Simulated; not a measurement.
# SeHg, a composed functional: a self-consistent calculation at fixed positions

Program: an electronic-structure code (development build), plane waves with its own PAW datasets. The cell is a known structure type with other elements put in, at an estimated volume. It was generated, and needn't be a real material.

## Input

Lengths are in Å, energies in eV and positions fractional. Keys for the starting density, mixing and convergence are left out.

```yaml
crystal:
  lattice:
    - [0.0, 2.967842, 2.967842]
    - [2.967842, 0.0, 2.967842]
    - [2.967842, 2.967842, 0.0]
  atoms:
    - { symbol: Se, position: [0.5, 0.5, 0.5] }
    - { symbol: Hg, position: [0.0, 0.0, 0.0] }
kpoints:
  mp_grid: { grid: [5, 5, 5], shift: [0.0, 0.0, 0.0] }
magnetization:
  spin_polarized: false
scf:
  occupations: { method: tetrahedron }
  lower_state_search: "off"
hamiltonian:
  pseudopotentials: { kind: paw }
  xc: { exchange: { rpw86: 0.53, rpbe: 0.47 }, correlation: pbe }
basis:
  ecutwfc: 420
```

## Result

- Free energy: -19353.1079 eV per cell, -9676.5540 eV per atom (its zero depends on the PAW datasets)
- Valence electrons: 36
- k-points at the start of the run: 10
- Spin: not polarised

Electrons near each atom are the smooth valence density's integral over a sphere (radii in Å: Se 1.40, Hg 1.40). The spheres may overlap, only waves up to 11 Å⁻¹ are summed, and the values aren't ionic charges.

| Atom | Electrons |
|---|---|
| Se 1 | 14.87 |
| Hg 2 | 18.37 |

Long-wave Fourier components of the smooth valence density, as its integral over the cell times exp(-iG·r), in electrons:

| h k l | d, Å | Re | Im |
|---|---|---|---|
| 0 0 1 | 3.427 | 2.01 | 0.00 |
| 0 1 0 | 3.427 | 2.01 | 0.00 |
| 1 0 0 | 3.427 | 2.01 | 0.00 |
| 1 1 1 | 3.427 | 2.01 | 0.00 |
| 0 1 1 | 2.968 | 23.1 | 0.00 |
| 1 0 1 | 2.968 | 23.1 | 0.00 |
| 1 1 0 | 2.968 | 23.1 | 0.00 |
| 0 1 -1 | 2.099 | 16.5 | 0.00 |
| 1 0 -1 | 2.099 | 16.5 | 0.00 |
| 1 1 2 | 2.099 | 16.5 | 0.00 |
| 1 2 1 | 2.099 | 16.5 | 0.00 |
| 1 -1 0 | 2.099 | 16.5 | 0.00 |
| 2 1 1 | 2.099 | 16.5 | 0.00 |
| 0 1 2 | 1.790 | -0.48 | 0.00 |

This state isn't known to be the ground state.
